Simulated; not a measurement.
# ZnTbSr2H2I2, r2SCAN: a self-consistent calculation at fixed positions

Program: an electronic-structure code (development build), plane waves with its own PAW datasets. The cell is a stack of two films. It was generated, and needn't be a real material.

## Input

Lengths are in Å, energies in eV and positions fractional. Keys for the starting density, mixing and convergence are left out.

```yaml
crystal:
  lattice:
    - [3.818025, 0.123937, -0.002025]
    - [-0.147038, -4.5908, 0.06352]
    - [-0.006101, -0.161325, 11.849899]
  atoms:
    - { symbol: Zn, position: [0.881448, 0.488753, 0.103035] }
    - { symbol: Tb, position: [0.384067, 0.003053, 0.122993] }
    - { symbol: Sr, position: [0.470474, 0.492269, 0.579265] }
    - { symbol: Sr, position: [0.973024, 0.971915, 0.297474] }
    - { symbol: H, position: [0.995374, 0.448835, 0.447142] }
    - { symbol: H, position: [0.51358, 0.992904, 0.451171] }
    - { symbol: I, position: [0.493997, 0.504836, 0.942682] }
    - { symbol: I, position: [0.969405, 0.986129, 0.652012] }
kpoints:
  mp_grid: { grid: [5, 4, 2], shift: [0.0, 0.0, 0.0] }
magnetization:
  spin_polarized: true
scf:
  occupations: { method: fermi_dirac, width: 0.0426 }
hamiltonian:
  pseudopotentials: { kind: paw }
  xc: r2scan
basis:
  ecutwfc: 500
```

## Result

- Free energy: -35483.2098 eV per cell, -4435.4012 eV per atom (its zero depends on the PAW datasets)
- Energy extrapolated to zero smearing: -35483.2035 eV per cell
- Valence electrons: 87
- k-points at the start of the run: 22
- Spin: collinear
- Total spin moment of the cell: about 7.1 μB

Electrons near each atom are the smooth valence density's integral over a sphere (radii in Å: Zn 1.40, Tb 1.40, Sr 1.40, H 0.66, I 1.40). The spheres may overlap, only waves up to 11 Å⁻¹ are summed, and the values aren't ionic charges. The spin moments are the program's own, from other spheres that don't overlap.

| Atom | Electrons | Spin moment, μB |
|---|---|---|
| Zn 1 | 11.51 | 0.01 |
| Tb 2 | 16.92 | 6.02 |
| Sr 3 | 8.08 | 0.00 |
| Sr 4 | 8.19 | 0.07 |
| H 5 | 0.63 | 0.00 |
| H 6 | 0.61 | 0.03 |
| I 7 | 15.20 | 0.01 |
| I 8 | 15.25 | 0.01 |

Long-wave Fourier components of the smooth valence density, as its integral over the cell times exp(-iG·r), in electrons:

| h k l | d, Å | Re | Im |
|---|---|---|---|
| 0 0 1 | 11.847 | 15.3 | -5.79 |
| 0 0 2 | 5.923 | 8.80 | -31.8 |
| 0 1 0 | 4.582 | 4.81 | 1.16 |
| 0 1 1 | 4.314 | -13.9 | -8.03 |
| 0 1 -1 | 4.235 | -12.7 | 6.19 |
| 0 0 3 | 3.949 | 7.66 | 3.42 |
| 1 0 0 | 3.812 | -3.01 | -0.59 |
| 0 1 2 | 3.673 | -23.5 | -16.7 |
| 1 0 1 | 3.629 | -18.2 | -2.31 |
| 1 0 -1 | 3.628 | -13.3 | -2.32 |
| 0 1 -2 | 3.577 | -21.5 | 13.6 |
| 1 0 2 | 3.206 | -18.1 | -8.13 |
| 1 0 -2 | 3.205 | -15.4 | 6.75 |
| 0 1 3 | 3.033 | 2.30 | -6.65 |

This state isn't known to be the ground state. An open f shell has many self-consistent states, and a run often ends in a higher one.
